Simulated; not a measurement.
# Ca2Tb2F12, a composed functional: a self-consistent calculation at fixed positions

Program: an electronic-structure code (development build), plane waves with its own PAW datasets. The cell is disordered. It was generated, and needn't be a real material.

## Input

Lengths are in Å, energies in eV and positions fractional. Keys for the starting density, mixing and convergence are left out.

```yaml
crystal:
  lattice:
    - [6.019162, 0.92707, -0.450192]
    - [0.702551, 6.73516, -0.019819]
    - [0.593604, 0.842775, 5.947082]
  atoms:
    - { symbol: Ca, position: [0.544972, 0.04235, 0.859793] }
    - { symbol: Ca, position: [0.635441, 0.640533, 0.29472] }
    - { symbol: Tb, position: [0.078245, 0.855847, 0.055932] }
    - { symbol: Tb, position: [0.1994, 0.382877, 0.449722] }
    - { symbol: F, position: [0.68327, 0.162553, 0.202642] }
    - { symbol: F, position: [0.389248, 0.402706, 0.97783] }
    - { symbol: F, position: [0.499655, 0.016028, 0.403366] }
    - { symbol: F, position: [0.238631, 0.968737, 0.654666] }
    - { symbol: F, position: [0.68943, 0.207586, 0.483598] }
    - { symbol: F, position: [0.095103, 0.910303, 0.467108] }
    - { symbol: F, position: [0.938336, 0.518367, 0.986421] }
    - { symbol: F, position: [0.32259, 0.70647, 0.598896] }
    - { symbol: F, position: [0.837205, 0.579755, 0.705671] }
    - { symbol: F, position: [0.830047, 0.886119, 0.561412] }
    - { symbol: F, position: [0.452258, 0.646524, 0.865254] }
    - { symbol: F, position: [0.674546, 0.432331, 0.957935] }
kpoints:
  mp_grid: { grid: [3, 3, 3], shift: [0.5, 0.5, 0.0] }
magnetization:
  spin_polarized: false
scf:
  occupations: { method: fermi_dirac }
  lower_state_search: "off"
hamiltonian:
  pseudopotentials: { kind: paw }
  xc: { exchange: { slater: 0.37, rpw86: 0.63 }, correlation: pbe }
basis:
  ecutwfc: 420
```

## Result

- Free energy: -32985.9543 eV per cell, -2061.6221 eV per atom (its zero depends on the PAW datasets)
- Energy extrapolated to zero smearing: -32984.9278 eV per cell
- Valence electrons: 142
- k-points at the start of the run: 14
- Spin: not polarised

Electrons near each atom are the smooth valence density's integral over a sphere (radii in Å: Ca 1.40, Tb 1.40, F 0.96). The spheres may overlap, only waves up to 11 Å⁻¹ are summed, and the values aren't ionic charges.

| Atom | Electrons |
|---|---|
| Ca 1 | 8.33 |
| Ca 2 | 8.28 |
| Tb 3 | 16.69 |
| Tb 4 | 16.59 |
| F 5 | 6.57 |
| F 6 | 6.61 |
| F 7 | 6.61 |
| F 8 | 6.70 |
| F 9 | 6.60 |
| F 10 | 6.64 |
| F 11 | 6.58 |
| F 12 | 6.63 |
| F 13 | 6.59 |
| F 14 | 6.57 |
| F 15 | 6.61 |
| F 16 | 6.54 |

Long-wave Fourier components of the smooth valence density, as its integral over the cell times exp(-iG·r), in electrons:

| h k l | d, Å | Re | Im |
|---|---|---|---|
| 0 1 0 | 6.487 | -0.07 | 11.6 |
| 0 0 1 | 5.971 | -7.13 | 2.19 |
| 1 0 0 | 5.907 | -4.41 | -4.79 |
| 1 1 0 | 5.039 | 8.52 | 12.3 |
| 0 1 1 | 4.734 | -20.4 | 3.90 |
| 1 0 1 | 4.218 | 2.80 | 5.81 |
| 1 0 -1 | 4.181 | -4.75 | 13.0 |
| 0 1 -1 | 4.117 | -1.84 | 9.47 |
| 1 1 1 | 4.091 | 25.5 | -3.57 |
| 1 -1 0 | 3.909 | -4.90 | -15.5 |
| 1 1 -1 | 3.648 | 5.39 | -0.17 |
| 1 -1 -1 | 3.394 | -4.32 | -17.1 |
| 0 2 0 | 3.243 | 16.6 | 14.1 |
| 1 2 0 | 3.200 | 30.4 | 28.2 |

This state isn't known to be the ground state.
